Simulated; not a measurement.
# Cr8V4C8, PBE: a self-consistent calculation at fixed positions

Program: an electronic-structure code (development build), plane waves with its own PAW datasets. The cell is a slab in vacuum. It was generated, and needn't be a real material.

## Input

Lengths are in Å, energies in eV and positions fractional. Keys for the starting density, mixing and convergence are left out.

```yaml
crystal:
  lattice:
    - [4.925804, 0.0, 0.0]
    - [1.393693, -8.836367, 0.0]
    - [0.0, 0.0, 13.233056]
  atoms:
    - { symbol: Cr, position: [0.760775, 0.14533, 0.063948] }
    - { symbol: Cr, position: [0.868734, 0.334736, 0.233399] }
    - { symbol: Cr, position: [0.286443, 0.590866, 0.012804] }
    - { symbol: Cr, position: [0.398839, 0.782467, 0.190039] }
    - { symbol: Cr, position: [0.317131, 0.005774, 0.066832] }
    - { symbol: Cr, position: [0.450432, 0.197455, 0.236155] }
    - { symbol: Cr, position: [0.788056, 0.562245, 0.113142] }
    - { symbol: Cr, position: [0.911431, 0.749867, 0.275262] }
    - { symbol: V, position: [0.202875, 0.30615, 0.047649] }
    - { symbol: V, position: [0.342585, 0.491411, 0.219837] }
    - { symbol: V, position: [0.870906, 0.833405, 0.085192] }
    - { symbol: V, position: [0.974707, 0.028616, 0.247686] }
    - { symbol: C, position: [0.566134, 0.377478, 0.111327] }
    - { symbol: C, position: [0.678229, 0.560431, 0.275573] }
    - { symbol: C, position: [0.519525, 0.780819, 0.022624] }
    - { symbol: C, position: [0.642321, 0.973416, 0.194141] }
    - { symbol: C, position: [0.101186, 0.170167, 0.150341] }
    - { symbol: C, position: [0.211044, 0.366119, 0.315394] }
    - { symbol: C, position: [0.098799, 0.671629, 0.153161] }
    - { symbol: C, position: [0.213325, 0.861631, 0.31723] }
kpoints:
  mp_grid: { grid: [4, 2, 1], shift: [0.0, 0.0, 0.0] }
magnetization:
  spin_polarized: false
scf:
  occupations: { method: fermi_dirac }
  lower_state_search: "off"
hamiltonian:
  pseudopotentials: { kind: paw }
  xc: pbe
basis:
  ecutwfc: 420
```

## Result

- Free energy: -40660.9189 eV per cell, -2033.0459 eV per atom (its zero depends on the PAW datasets)
- Energy extrapolated to zero smearing: -40660.4634 eV per cell
- Valence electrons: 196
- k-points at the start of the run: 6
- Spin: not polarised

Electrons near each atom are the smooth valence density's integral over a sphere (radii in Å: Cr 1.40, V 1.40, C 1.06). The spheres may overlap, only waves up to 11 Å⁻¹ are summed, and the values aren't ionic charges.

| Atom | Electrons |
|---|---|
| Cr 1 | 13.38 |
| Cr 2 | 13.81 |
| Cr 3 | 13.18 |
| Cr 4 | 13.95 |
| Cr 5 | 13.54 |
| Cr 6 | 13.64 |
| Cr 7 | 13.74 |
| Cr 8 | 13.76 |
| V 9 | 12.32 |
| V 10 | 13.15 |
| V 11 | 12.75 |
| V 12 | 12.86 |
| C 13 | 3.76 |
| C 14 | 3.60 |
| C 15 | 3.55 |
| C 16 | 3.79 |
| C 17 | 4.11 |
| C 18 | 3.66 |
| C 19 | 4.18 |
| C 20 | 3.66 |

Long-wave Fourier components of the smooth valence density, as its integral over the cell times exp(-iG·r), in electrons:

| h k l | d, Å | Re | Im |
|---|---|---|---|
| 0 0 1 | 13.233 | 88.7 | -133 |
| 0 1 0 | 8.836 | -1.89 | 2.99 |
| 0 1 1 | 7.349 | 0.54 | 1.00 |
| 0 1 -1 | 7.349 | -1.32 | 0.70 |
| 0 0 2 | 6.617 | -31.0 | -71.6 |
| 0 1 2 | 5.296 | 0.82 | -1.48 |
| 0 1 -2 | 5.296 | 2.22 | 3.78 |
| 1 0 0 | 4.866 | 5.66 | -7.44 |
| 1 1 0 | 4.574 | 3.30 | 8.59 |
| 1 0 1 | 4.567 | -2.10 | -14.0 |
| 1 0 -1 | 4.567 | -6.67 | 0.16 |
| 0 2 0 | 4.418 | -9.92 | -5.24 |
| 0 0 3 | 4.411 | 0.47 | 3.78 |
| 1 1 1 | 4.323 | 2.76 | -2.13 |

This state isn't known to be the ground state.
